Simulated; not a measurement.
# Ti2O2, PBE +U: a self-consistent calculation at fixed positions

Program: an electronic-structure code (development build), plane waves with its own PAW datasets. The cell is a known structure type with other elements put in, at an estimated volume. It was generated, and needn't be a real material.

## Input

Lengths are in Å, energies in eV and positions fractional. Keys for the starting density, mixing and convergence are left out.

```yaml
crystal:
  lattice:
    - [4.54518511, 2.27259256, 2.27259256]
    - [2.27259256, 4.54518511, 2.27259256]
    - [2.27259256, 2.27259256, 4.54518511]
  atoms:
    - { symbol: Ti, position: [0.0, 0.0, 0.0], spin: 2.0 }
    - { symbol: Ti, position: [0.5, 0.5, 0.5], spin: -2.0 }
    - { symbol: O, position: [0.25, 0.25, 0.25] }
    - { symbol: O, position: [0.75, 0.75, 0.75] }
kpoints:
  mp_grid: { grid: [7, 7, 7], shift: [0.0, 0.0, 0.0] }
magnetization:
  spin_polarized: true
scf:
  occupations: { method: fermi_dirac, width: 0.0154 }
hamiltonian:
  pseudopotentials: { kind: paw }
  xc: pbe
  hubbard:
    projectors: all-electron-ortho-atomic
    sites: [{ species: Ti, l: d, u_eff: 3.0 }]
basis:
  ecutwfc: 420
```

## Result

- Free energy: -6133.9583 eV per cell, -1533.4896 eV per atom (its zero depends on the PAW datasets)
- Energy extrapolated to zero smearing: -6133.9583 eV per cell
- Valence electrons: 36
- k-points at the start of the run: 172 (the crystal's symmetry wasn't imposed)
- Spin: collinear
- Total spin moment of the cell: about 0.0 μB

Electrons near each atom are the smooth valence density's integral over a sphere (radii in Å: Ti 1.40, O 0.95). The spheres may overlap, only waves up to 11 Å⁻¹ are summed, and the values aren't ionic charges. The spin moments are the program's own, from other spheres that don't overlap.

| Atom | Electrons | Spin moment, μB |
|---|---|---|
| Ti 1 | 10.90 | 1.36 |
| Ti 2 | 10.90 | -1.36 |
| O 3 | 5.71 | 0.00 |
| O 4 | 5.71 | 0.00 |

Long-wave Fourier components of the smooth valence density, as its integral over the cell times exp(-iG·r), in electrons:

| h k l | d, Å | Re | Im |
|---|---|---|---|
| 2 2 2 | 2.624 | 4.97 | 0.00 |
| 0 1 1 | 2.624 | 5.13 | 0.00 |
| 1 0 1 | 2.624 | 4.97 | 0.00 |
| 1 1 0 | 2.624 | 4.97 | 0.00 |
| 1 1 2 | 2.273 | 18.5 | 0.00 |
| 1 2 1 | 2.273 | 18.5 | 0.00 |
| 2 1 1 | 2.273 | 18.5 | 0.00 |
| 2 3 3 | 1.607 | 11.4 | 0.00 |
| 3 2 3 | 1.607 | 10.9 | 0.00 |
| 3 3 2 | 1.607 | 10.9 | 0.00 |
| 0 1 -1 | 1.607 | 10.9 | 0.00 |
| 1 0 -1 | 1.607 | 11.4 | 0.00 |
| 1 -1 0 | 1.607 | 11.4 | 0.00 |
| 3 3 4 | 1.370 | 2.13 | 0.00 |

This state isn't known to be the ground state.
